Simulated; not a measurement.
# Pt5AsMnNbF3, r2SCAN +U: a self-consistent calculation at fixed positions

Program: an electronic-structure code (development build), plane waves with its own PAW datasets. The cell is a stack of two films. It was generated, and needn't be a real material.

## Input

Lengths are in Å, energies in eV and positions fractional. Keys for the starting density, mixing and convergence are left out.

```yaml
crystal:
  lattice:
    - [3.892502, -0.018865, -0.015063]
    - [0.018865, -3.871261, -0.011987]
    - [-0.044352, 0.035296, 11.401401]
  atoms:
    - { symbol: Pt, position: [0.404823, 0.491935, 0.098597] }
    - { symbol: Pt, position: [0.913091, 0.924169, 0.077782] }
    - { symbol: Pt, position: [0.424733, 0.477438, 0.361941] }
    - { symbol: Pt, position: [0.930917, 0.888522, 0.364153] }
    - { symbol: Pt, position: [0.901495, 0.429099, 0.540819] }
    - { symbol: As, position: [0.935581, 0.43792, 0.226833] }
    - { symbol: Mn, position: [0.461566, 0.960402, 0.529853] }
    - { symbol: Nb, position: [0.858588, 0.065819, 0.871534] }
    - { symbol: F, position: [0.843127, 0.576366, 0.882724] }
    - { symbol: F, position: [0.401591, 0.089131, 0.872907] }
    - { symbol: F, position: [0.855657, 0.136706, 0.706404] }
kpoints:
  mp_grid: { grid: [5, 5, 2], shift: [0.0, 0.0, 0.0] }
magnetization:
  spin_polarized: true
scf:
  occupations: { method: fermi_dirac }
hamiltonian:
  pseudopotentials: { kind: paw }
  xc: r2scan
  hubbard:
    projectors: all-electron-ortho-atomic
    sites: [{ species: Mn, l: d, u_eff: 5.55 }]
basis:
  ecutwfc: 500
```

## Result

- Free energy: -78444.3428 eV per cell, -7131.3039 eV per atom (its zero depends on the PAW datasets)
- Energy extrapolated to zero smearing: -78444.2642 eV per cell
- Valence electrons: 154
- k-points at the start of the run: 26
- Spin: collinear
- Total spin moment of the cell: about 5.8 μB

Electrons near each atom are the smooth valence density's integral over a sphere (radii in Å: Pt 1.40, As 1.40, Mn 1.40, Nb 1.40, F 0.96). The spheres may overlap, only waves up to 11 Å⁻¹ are summed, and the values aren't ionic charges. The spin moments are the program's own, from other spheres that don't overlap.

| Atom | Electrons | Spin moment, μB |
|---|---|---|
| Pt 1 | 17.19 | 0.01 |
| Pt 2 | 17.28 | -0.03 |
| Pt 3 | 17.34 | 0.05 |
| Pt 4 | 17.36 | 0.04 |
| Pt 5 | 17.09 | 0.07 |
| As 6 | 14.85 | -0.01 |
| Mn 7 | 14.10 | 4.46 |
| Nb 8 | 12.41 | 0.32 |
| F 9 | 6.88 | 0.02 |
| F 10 | 6.90 | 0.02 |
| F 11 | 6.80 | 0.03 |

Eigenvalues of the Hubbard occupation matrices (spin up; spin down):

- Mn 7 3d: 0.99 0.99 1.00 1.00 1.00; 0.04 0.04 0.05 0.05 0.07

Long-wave Fourier components of the smooth valence density, as its integral over the cell times exp(-iG·r), in electrons:

| h k l | d, Å | Re | Im |
|---|---|---|---|
| 0 0 1 | 11.401 | -5.61 | -26.8 |
| 0 0 2 | 5.700 | 17.0 | 6.84 |
| 1 0 0 | 3.892 | 17.9 | 21.2 |
| 0 1 0 | 3.871 | -4.26 | -3.48 |
| 0 0 3 | 3.800 | -14.0 | -3.45 |
| 1 0 -1 | 3.692 | 13.1 | 3.36 |
| 1 0 1 | 3.675 | -3.68 | -1.97 |
| 0 1 -1 | 3.672 | -6.92 | -21.7 |
| 0 1 1 | 3.659 | 14.8 | 23.8 |
| 1 0 -2 | 3.226 | -8.65 | -1.23 |
| 0 1 -2 | 3.212 | 11.9 | -0.48 |
| 1 0 2 | 3.203 | -12.6 | -3.70 |
| 0 1 2 | 3.193 | 4.99 | 16.4 |
| 0 0 4 | 2.850 | -25.0 | -27.5 |

This state isn't known to be the ground state.
